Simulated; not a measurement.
# F2, r2SCAN: a self-consistent calculation at fixed positions

Program: an electronic-structure code (development build), plane waves with its own PAW datasets. The system is an isolated atom, molecule or cluster in a periodic box.

## Input

Lengths are in Å, energies in eV and positions fractional. Keys for the starting density, mixing and convergence are left out.

```yaml
crystal:
  lattice:
    - [12.885295, 0.0, 0.0]
    - [0.0, 9.008256, 0.0]
    - [0.0, 0.0, 11.860955]
  atoms:
    - { symbol: F, position: [0.070796, 0.102472, 0.271952] }
    - { symbol: F, position: [0.974453, 0.079923, 0.228475] }
kpoints:
  mp_grid: { grid: [1, 1, 1], shift: [0.0, 0.0, 0.0] }
magnetization:
  spin_polarized: false
scf:
  occupations: { method: fermi_dirac }
  lower_state_search: "off"
hamiltonian:
  pseudopotentials: { kind: paw }
  xc: r2scan
basis:
  ecutwfc: 500
```

## Result

- Free energy: -1613.6839 eV per cell, -806.8420 eV per atom (its zero depends on the PAW datasets)
- Energy extrapolated to zero smearing: -1613.6839 eV per cell
- Valence electrons: 14
- k-points at the start of the run: 1
- Spin: not polarised

Electrons near each atom are the smooth valence density's integral over a sphere (radii in Å: F 0.96). The spheres may overlap, only waves up to 11 Å⁻¹ are summed, and the values aren't ionic charges.

| Atom | Electrons |
|---|---|
| F 1 | 6.71 |
| F 2 | 6.71 |

Long-wave Fourier components of the smooth valence density, as its integral over the cell times exp(-iG·r), in electrons:

| h k l | d, Å | Re | Im |
|---|---|---|---|
| 1 0 0 | 12.885 | 13.0 | -1.86 |
| 0 0 1 | 11.861 | -0.02 | -13.6 |
| 0 1 0 | 9.008 | 11.3 | -7.31 |
| 1 0 1 | 8.727 | -1.75 | -12.1 |
| 1 0 -1 | 8.727 | 1.87 | 13.2 |
| 1 1 0 | 7.383 | 9.36 | -8.13 |
| 1 -1 0 | 7.383 | 11.8 | 5.41 |
| 0 1 1 | 7.174 | -7.06 | -10.9 |
| 0 1 -1 | 7.174 | 7.16 | 11.1 |
| 2 0 0 | 6.443 | 10.4 | -3.03 |
| 1 1 1 | 6.268 | -7.50 | -8.61 |
| 1 1 -1 | 6.268 | 8.31 | 9.59 |
| 1 -1 1 | 6.268 | 5.08 | -11.1 |
| 1 -1 -1 | 6.268 | -5.44 | 11.8 |

This state isn't known to be the ground state.
